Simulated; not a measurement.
# Cr2O2S2, PBE with spin-orbit coupling: a self-consistent calculation at fixed positions

Program: an electronic-structure code (development build), plane waves with its own PAW datasets. The cell is a known structure type with other elements put in, then strained and with its atoms displaced. It was generated, and needn't be a real material.

## Input

Lengths are in Å, energies in eV and positions fractional. Keys for the starting density, mixing and convergence are left out.

```yaml
crystal:
  lattice:
    - [3.534953, -0.003648, 0.03196]
    - [-0.003052, 2.967596, 0.010099]
    - [0.069166, 0.026122, 7.577293]
  atoms:
    - { symbol: Cr, position: [0.206754, 0.292584, 0.105453], spin: 3, spin_axis: [0.00913, 0.00345, 0.99995] }
    - { symbol: Cr, position: [0.776622, 0.75806, 0.898868], spin: -3, spin_axis: [0.00913, 0.00345, 0.99995] }
    - { symbol: O, position: [0.254075, 0.764873, 0.982806] }
    - { symbol: O, position: [0.728817, 0.293765, 0.043676] }
    - { symbol: S, position: [0.199241, 0.808631, 0.321621] }
    - { symbol: S, position: [0.768817, 0.231456, 0.667351] }
kpoints:
  mp_grid: { grid: [5, 6, 3], shift: [0.0, 0.5, 0.5] }
magnetization:
  noncollinear: true
  spin_orbit: true
scf:
  occupations: { method: fermi_dirac, width: 0.0371 }
hamiltonian:
  pseudopotentials: { kind: paw_fr }
  xc: pbe
basis:
  ecutwfc: 420
```

## Result

- Free energy: -9693.4084 eV per cell, -1615.5681 eV per atom (its zero depends on the PAW datasets)
- Energy extrapolated to zero smearing: -9693.3967 eV per cell
- Valence electrons: 52
- k-points at the start of the run: 90
- Spin: spinor wavefunctions
- Total spin moment of the cell: about (0.0, 0.0, -0.5) μB

Electrons near each atom are the smooth valence density's integral over a sphere (radii in Å: Cr 1.40, O 0.95, S 1.32). The spheres may overlap, only waves up to 11 Å⁻¹ are summed, and the values aren't ionic charges. The spin moments are the program's own, under a smooth weight round each atom that overlaps its neighbours', so an atom can show some of a neighbour's spin and they needn't add up to the total.

| Atom | Electrons | Spin moment (x, y, z), μB |
|---|---|---|
| Cr 1 | 15.90 | 0.02, 0.01, 1.46 |
| Cr 2 | 15.06 | -0.01, -0.01, -1.85 |
| O 3 | 6.05 | 0.00, 0.00, 0.03 |
| O 4 | 6.00 | 0.00, 0.00, -0.03 |
| S 5 | 5.37 | 0.00, 0.00, -0.11 |
| S 6 | 5.27 | 0.00, 0.00, 0.09 |

Long-wave Fourier components of the smooth valence density, as its integral over the cell times exp(-iG·r), in electrons:

| h k l | d, Å | Re | Im |
|---|---|---|---|
| 0 0 1 | 7.576 | 26.8 | -1.37 |
| 0 0 2 | 3.788 | 10.6 | -1.98 |
| 1 0 0 | 3.534 | 5.14 | 0.37 |
| 1 0 1 | 3.226 | -12.7 | -1.05 |
| 1 0 -1 | 3.181 | 16.8 | 0.97 |
| 0 1 0 | 2.967 | -1.54 | 0.29 |
| 0 1 1 | 2.770 | -10.9 | 2.38 |
| 0 1 -1 | 2.757 | 5.55 | -0.74 |
| 1 0 2 | 2.608 | -10.1 | -0.19 |
| 1 0 -2 | 2.561 | 9.79 | 0.47 |
| 0 0 3 | 2.525 | 3.77 | -1.01 |
| 0 1 2 | 2.344 | -20.9 | 4.15 |
| 0 1 -2 | 2.328 | 18.0 | -2.26 |
| 1 -1 0 | 2.275 | 4.77 | 0.78 |

This state isn't known to be the ground state.
